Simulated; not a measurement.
# Cu5Sr, HSE06: a self-consistent calculation at fixed positions

Program: an electronic-structure code (development build), plane waves with its own PAW datasets. The cell is strained, with displaced atoms. It was generated, and needn't be a real material.

## Input

Lengths are in Å, energies in eV and positions fractional. Keys for the starting density, mixing and convergence are left out.

```yaml
crystal:
  lattice:
    - [5.09305, 0.05103, 0.023405]
    - [-2.502332, 4.383876, -0.000339]
    - [0.018053, 0.010121, 3.961207]
  atoms:
    - { symbol: Cu, position: [0.332488, 0.678641, 0.022611] }
    - { symbol: Cu, position: [0.634875, 0.296659, 0.978792] }
    - { symbol: Sr, position: [0.010414, 0.024435, 0.872478] }
    - { symbol: Cu, position: [0.474411, 0.973515, 0.498391] }
    - { symbol: Cu, position: [0.496182, 0.431792, 0.492338] }
    - { symbol: Cu, position: [0.990953, 0.461434, 0.52397] }
kpoints:
  mp_grid: { grid: [2, 2, 3], shift: [0, 0, 0] }
magnetization:
  spin_polarized: false
scf:
  occupations: { method: methfessel_paxton, width: 0.0237 }
hamiltonian:
  pseudopotentials: { kind: paw }
  xc: hse06
basis:
  ecutwfc: 420
```

## Result

The hybrid ran on the mesh above. Its free energy and density were then corrected to a 4×4×5 mesh, by adding the change that a PBE run showed between the two meshes.

- Free energy: -36666.6501 eV per cell, -6111.1083 eV per atom (its zero depends on the PAW datasets)
- Valence electrons: 105
- k-points at the start of the run: 8
- Spin: not polarised

Electrons near each atom are the smooth valence density's integral over a sphere (radii in Å: Cu 1.40, Sr 1.40). The spheres may overlap, only waves up to 11 Å⁻¹ are summed, and the values aren't ionic charges.

| Atom | Electrons |
|---|---|
| Cu 1 | 18.76 |
| Cu 2 | 18.90 |
| Sr 3 | 8.19 |
| Cu 4 | 18.95 |
| Cu 5 | 18.86 |
| Cu 6 | 18.83 |

Long-wave Fourier components of the smooth valence density, as the integral over the cell of the density times exp(-iG·r), in electrons:

| h k l | d, Å | Re | Im |
|---|---|---|---|
| 1 0 0 | 4.448 | -29.3 | -4.59 |
| 0 1 0 | 4.409 | -20.4 | -10.1 |
| 1 -1 0 | 4.372 | -29.4 | -3.27 |
| 0 0 1 | 3.961 | -12.0 | 5.79 |
| 1 0 1 | 2.974 | -2.18 | 6.00 |
| 0 1 1 | 2.954 | 10.0 | 7.75 |
| 1 -1 1 | 2.943 | 5.09 | 3.57 |
| 1 0 -1 | 2.943 | 4.21 | -5.99 |
| 0 1 -1 | 2.939 | 1.10 | 3.91 |
| 1 -1 -1 | 2.928 | 0.35 | 2.12 |
| 1 1 0 | 2.568 | 15.8 | 1.51 |
| 2 -1 0 | 2.546 | 17.8 | 12.3 |
| 1 -2 0 | 2.524 | 19.7 | 6.08 |
| 2 0 0 | 2.224 | 31.4 | 3.90 |

This state isn't known to be the ground state.
